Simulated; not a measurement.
# V2Ca4O6As2, r2SCAN: a self-consistent calculation at fixed positions

Program: an electronic-structure code (development build), plane waves with its own PAW datasets. The cell is a known structure type with other elements put in, at an estimated volume. It was generated, and needn't be a real material.

## Input

Lengths are in Å, energies in eV and positions fractional. Keys for the starting density, mixing and convergence are left out.

```yaml
crystal:
  lattice:
    - [3.823973, 0.0, 0.0]
    - [0.0, 3.823973, 0.0]
    - [0.0, 0.0, 13.564769]
  atoms:
    - { symbol: V, position: [0.25, 0.25, 0.2907], spin: 2.0 }
    - { symbol: V, position: [0.75, 0.75, 0.7093], spin: 2.0 }
    - { symbol: Ca, position: [0.25, 0.25, 0.841] }
    - { symbol: Ca, position: [0.75, 0.75, 0.159] }
    - { symbol: O, position: [0.75, 0.25, 0.2637] }
    - { symbol: O, position: [0.25, 0.75, 0.2637] }
    - { symbol: O, position: [0.25, 0.75, 0.7363] }
    - { symbol: O, position: [0.75, 0.25, 0.7363] }
    - { symbol: As, position: [0.25, 0.25, 0.0736] }
    - { symbol: As, position: [0.75, 0.75, 0.9264] }
    - { symbol: O, position: [0.25, 0.25, 0.4265] }
    - { symbol: O, position: [0.75, 0.75, 0.5735] }
    - { symbol: Ca, position: [0.25, 0.25, 0.5945] }
    - { symbol: Ca, position: [0.75, 0.75, 0.4055] }
kpoints:
  mp_grid: { grid: [5, 5, 2], shift: [0.0, 0.0, 0.5] }
magnetization:
  spin_polarized: true
scf:
  occupations: { method: fermi_dirac, width: 0.0298 }
hamiltonian:
  pseudopotentials: { kind: paw }
  xc: r2scan
basis:
  ecutwfc: 500
```

## Result

- Free energy: -26277.6991 eV per cell, -1876.9785 eV per atom (its zero depends on the PAW datasets)
- Energy extrapolated to zero smearing: -26277.6912 eV per cell
- Valence electrons: 132
- k-points at the start of the run: 25 (the crystal's symmetry wasn't imposed)
- Spin: collinear
- Total spin moment of the cell: about 2.6 μB

Electrons near each atom are the smooth valence density's integral over a sphere (radii in Å: V 1.40, Ca 1.40, O 0.95, As 1.40). The spheres may overlap, only waves up to 11 Å⁻¹ are summed, and the values aren't ionic charges. The spin moments are the program's own, from other spheres that don't overlap.

| Atom | Electrons | Spin moment, μB |
|---|---|---|
| V 1 | 13.28 | 1.16 |
| V 2 | 13.28 | 1.16 |
| Ca 3 | 8.66 | -0.01 |
| Ca 4 | 8.66 | -0.01 |
| O 5 | 5.79 | 0.01 |
| O 6 | 5.79 | 0.01 |
| O 7 | 5.79 | 0.01 |
| O 8 | 5.79 | 0.01 |
| As 9 | 13.93 | -0.21 |
| As 10 | 13.93 | -0.21 |
| O 11 | 5.73 | 0.01 |
| O 12 | 5.73 | 0.01 |
| Ca 13 | 8.44 | 0.01 |
| Ca 14 | 8.44 | 0.01 |

Long-wave Fourier components of the smooth valence density, as its integral over the cell times exp(-iG·r), in electrons:

| h k l | d, Å | Re | Im |
|---|---|---|---|
| 0 0 1 | 13.565 | 1.80 | 0.00 |
| 0 0 2 | 6.782 | -20.1 | 0.00 |
| 0 0 3 | 4.522 | 10.8 | 0.00 |
| 0 1 1 | 3.680 | -14.4 | 0.00 |
| 0 1 -1 | 3.680 | 14.4 | 0.00 |
| 1 0 1 | 3.680 | -14.4 | 0.00 |
| 1 0 -1 | 3.680 | 14.4 | 0.00 |
| 0 0 4 | 3.391 | 1.96 | 0.00 |
| 0 1 2 | 3.331 | -0.91 | 0.00 |
| 0 1 -2 | 3.331 | 0.91 | 0.00 |
| 1 0 2 | 3.331 | -0.91 | 0.00 |
| 1 0 -2 | 3.331 | 0.91 | 0.00 |
| 0 1 3 | 2.920 | -4.33 | 0.00 |
| 0 1 -3 | 2.920 | 4.33 | 0.00 |

This state isn't known to be the ground state.
